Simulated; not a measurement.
# GeFe2Se4Cd, PBE +U with spin-orbit coupling: a self-consistent calculation at fixed positions

Program: an electronic-structure code (development build), plane waves with its own PAW datasets. The cell is a known structure type with other elements put in, at an estimated volume. It was generated, and needn't be a real material.

## Input

Lengths are in Å, energies in eV and positions fractional. Keys for the starting density, mixing and convergence are left out.

```yaml
crystal:
  lattice:
    - [0.0, 5.725714, 0.0]
    - [5.725714, 0.0, 0.0]
    - [2.862857, 2.862857, -5.505031]
  atoms:
    - { symbol: Ge, position: [0.5, 0.5, 0.0] }
    - { symbol: Fe, position: [0.25, 0.75, 0.5], spin: 4, spin_axis: [0.41894, 0.41894, -0.80559] }
    - { symbol: Fe, position: [0.75, 0.25, 0.5], spin: -4, spin_axis: [0.41894, 0.41894, -0.80559] }
    - { symbol: Se, position: [0.4042, 0.4042, 0.7326] }
    - { symbol: Se, position: [0.5958, 0.1368, 0.2674] }
    - { symbol: Se, position: [0.8632, 0.8632, 0.7326] }
    - { symbol: Se, position: [0.1368, 0.5958, 0.2674] }
    - { symbol: Cd, position: [0.0, 0.0, 0.0] }
kpoints:
  mp_grid: { grid: [4, 4, 3], shift: [0.5, 0.5, 0.5] }
magnetization:
  noncollinear: true
  spin_orbit: true
scf:
  occupations: { method: methfessel_paxton, width: 0.1042 }
hamiltonian:
  pseudopotentials: { kind: paw_fr }
  xc: pbe
  hubbard:
    projectors: all-electron-ortho-atomic
    sites: [{ species: Fe, l: d, u_eff: 1.42 }]
basis:
  ecutwfc: 420
```

## Result

- Free energy: -43390.3032 eV per cell, -5423.7879 eV per atom (its zero depends on the PAW datasets)
- Energy extrapolated to zero smearing: -43390.3033 eV per cell
- Valence electrons: 130
- k-points at the start of the run: 30
- Spin: spinor wavefunctions
- Total spin moment of the cell: about (0.0, 0.0, 0.0) μB

Electrons near each atom are the smooth valence density's integral over a sphere (radii in Å: Ge 1.40, Fe 1.40, Se 1.40, Cd 1.40). The spheres may overlap, only waves up to 11 Å⁻¹ are summed, and the values aren't ionic charges. The spin moments are the program's own, under a smooth weight round each atom that overlaps its neighbours', so an atom can show some of a neighbour's spin and they needn't add up to the total.

| Atom | Electrons | Spin moment (x, y, z), μB |
|---|---|---|
| Ge 1 | 13.15 | 0.00, 0.00, 0.00 |
| Fe 2 | 15.57 | 1.79, 1.77, -0.04 |
| Fe 3 | 15.57 | -1.77, -1.79, 0.04 |
| Se 4 | 15.23 | 0.00, 0.00, 0.00 |
| Se 5 | 15.23 | 0.00, 0.00, 0.00 |
| Se 6 | 15.23 | 0.00, 0.00, 0.00 |
| Se 7 | 15.23 | 0.00, 0.00, 0.00 |
| Cd 8 | 18.77 | 0.00, 0.00, 0.00 |

Eigenvalues of the Hubbard occupation matrices (spin and orbital together):

- Fe 2 3d: 0.10 0.10 0.11 0.83 0.89 0.94 0.96 0.96 0.97 0.97
- Fe 3 3d: 0.10 0.10 0.11 0.83 0.89 0.94 0.96 0.96 0.97 0.97

Long-wave Fourier components of the smooth valence density, as its integral over the cell times exp(-iG·r), in electrons:

| h k l | d, Å | Re | Im |
|---|---|---|---|
| 0 0 1 | 5.505 | -5.08 | 0.00 |
| 0 1 0 | 5.080 | 0.43 | 0.00 |
| 1 0 0 | 5.080 | 0.43 | 0.00 |
| 0 1 1 | 5.080 | 0.43 | 0.00 |
| 1 0 1 | 5.080 | 0.43 | 0.00 |
| 1 1 1 | 4.049 | 1.35 | 0.00 |
| 1 -1 0 | 4.049 | 1.35 | 0.00 |
| 1 1 0 | 3.262 | 48.0 | 44.9 |
| 1 1 2 | 3.262 | 48.0 | -44.9 |
| 1 -1 1 | 3.262 | 48.0 | 44.9 |
| 1 -1 -1 | 3.262 | 48.0 | -44.9 |
| 0 1 -1 | 3.090 | 8.65 | 0.00 |
| 1 0 -1 | 3.090 | 8.65 | 0.00 |
| 0 1 2 | 3.090 | 8.65 | 0.00 |

This state isn't known to be the ground state.
